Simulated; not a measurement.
# YbH2, LDA with spin-orbit coupling: a self-consistent calculation at fixed positions

Program: an electronic-structure code (development build), plane waves with its own PAW datasets. The cell is strained, with displaced atoms. It was generated, and needn't be a real material.

## Input

Lengths are in Å, energies in eV and positions fractional. Keys for the starting density, mixing and convergence are left out.

```yaml
crystal:
  lattice:
    - [0.018072, 2.600101, 2.603882]
    - [2.614682, 0.004587, 2.617367]
    - [2.619881, 2.618785, -0.000612]
  atoms:
    - { symbol: Yb, position: [0.005726, 0.002884, 0.004544] }
    - { symbol: H, position: [0.253805, 0.275764, 0.243267] }
    - { symbol: H, position: [0.741342, 0.744756, 0.76211] }
kpoints:
  mp_grid: { grid: [6, 6, 6], shift: [0.5, 0.5, 0.0] }
magnetization:
  noncollinear: true
  spin_orbit: true
scf:
  occupations: { method: fermi_dirac }
hamiltonian:
  pseudopotentials: { kind: paw_fr }
  xc: lda
basis:
  ecutwfc: 420
```

## Result

- Free energy: -13609.2373 eV per cell, -4536.4124 eV per atom (its zero depends on the PAW datasets)
- Energy extrapolated to zero smearing: -13609.1686 eV per cell
- Valence electrons: 26
- k-points at the start of the run: 108
- Spin: spinor wavefunctions, with every site's spin moment under 0.01 μB

Electrons near each atom are the smooth valence density's integral over a sphere (radii in Å: Yb 1.40, H 0.66). The spheres may overlap, only waves up to 11 Å⁻¹ are summed, and the values aren't ionic charges.

| Atom | Electrons |
|---|---|
| Yb 1 | 22.07 |
| H 2 | 0.66 |
| H 3 | 0.66 |

Long-wave Fourier components of the smooth valence density, as its integral over the cell times exp(-iG·r), in electrons:

| h k l | d, Å | Re | Im |
|---|---|---|---|
| 0 0 1 | 3.022 | 16.6 | -0.47 |
| 1 1 1 | 3.021 | 16.5 | -1.37 |
| 0 1 0 | 3.014 | 16.3 | -0.29 |
| 1 0 0 | 2.993 | 16.3 | -0.59 |
| 1 1 0 | 2.611 | 13.7 | -0.75 |
| 0 1 1 | 2.608 | 13.6 | -0.59 |
| 1 0 1 | 2.607 | 13.6 | -0.97 |
| 1 1 2 | 1.852 | 11.6 | -1.28 |
| 0 1 -1 | 1.850 | 11.7 | 0.07 |
| 1 2 1 | 1.850 | 11.6 | -1.20 |
| 1 0 -1 | 1.841 | 11.6 | -0.05 |
| 2 1 1 | 1.840 | 11.5 | -1.32 |
| 1 -1 0 | 1.836 | 11.6 | -0.13 |
| 1 2 2 | 1.578 | 8.53 | -1.11 |

This state isn't known to be the ground state.
